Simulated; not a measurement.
# H2Sr2I2, a composed functional: a self-consistent calculation at fixed positions

Program: an electronic-structure code (development build), plane waves with its own PAW datasets. The cell is a crystal's, with a point defect. It was generated, and needn't be a real material.

## Input

Lengths are in Å, energies in eV and positions fractional. Keys for the starting density, mixing and convergence are left out.

```yaml
crystal:
  lattice:
    - [4.536982, 0.025711, -0.026334]
    - [0.025711, 4.49433, 0.018919]
    - [-0.050909, 0.036574, 8.617118]
  atoms:
    - { symbol: H, position: [0.978379, 0.498628, 0.218687] }
    - { symbol: Sr, position: [0.501294, 0.994513, 0.817534] }
    - { symbol: Sr, position: [0.990168, 0.002827, 0.013742] }
    - { symbol: H, position: [0.504181, 0.517128, 0.008326] }
    - { symbol: I, position: [0.983374, 0.509937, 0.701248] }
    - { symbol: I, position: [0.475261, 0.970258, 0.308625] }
kpoints:
  mp_grid: { grid: [3, 3, 1], shift: [0, 0, 0] }
magnetization:
  spin_polarized: false
scf:
  occupations: { method: fermi_dirac }
hamiltonian:
  pseudopotentials: { kind: paw }
  xc: { exchange: pbe, correlation: pbe, exx: { coeff: 0.169 } }
basis:
  ecutwfc: 420
```

## Result

The hybrid ran on the mesh above. Its free energy and density were then corrected to a 4×4×2 mesh, by adding the change that a PBE run showed between the two meshes.

- Free energy: -22154.4153 eV per cell, -3692.4025 eV per atom (its zero depends on the PAW datasets)
- Valence electrons: 56
- k-points at the start of the run: 5
- Spin: not polarised

Electrons near each atom are the smooth valence density's integral over a sphere (radii in Å: H 0.66, Sr 1.40, I 1.40). The spheres may overlap, only waves up to 11 Å⁻¹ are summed, and the values aren't ionic charges.

| Atom | Electrons |
|---|---|
| H 1 | 0.51 |
| Sr 2 | 8.09 |
| Sr 3 | 8.07 |
| H 4 | 0.55 |
| I 5 | 15.13 |
| I 6 | 15.05 |

Long-wave Fourier components of the smooth valence density, as the integral over the cell of the density times exp(-iG·r), in electrons:

| h k l | d, Å | Re | Im |
|---|---|---|---|
| 0 0 1 | 8.616 | 3.04 | 6.15 |
| 1 0 0 | 4.537 | 0.10 | -0.04 |
| 0 1 0 | 4.494 | 11.0 | 3.48 |
| 0 0 2 | 4.308 | -18.1 | 4.76 |
| 1 0 -1 | 4.034 | 6.53 | -15.8 |
| 0 1 1 | 3.999 | 7.88 | -18.3 |
| 1 0 1 | 3.995 | 0.58 | 17.2 |
| 0 1 -1 | 3.971 | 5.47 | 16.3 |
| 1 1 0 | 3.211 | -20.6 | -4.16 |
| 1 -1 0 | 3.175 | -20.9 | -0.84 |
| 1 0 -2 | 3.143 | 3.81 | 18.2 |
| 0 1 2 | 3.123 | 1.29 | 14.0 |
| 1 0 2 | 3.106 | 7.24 | -17.0 |
| 0 1 -2 | 3.097 | 3.39 | -18.0 |

This state isn't known to be the ground state.
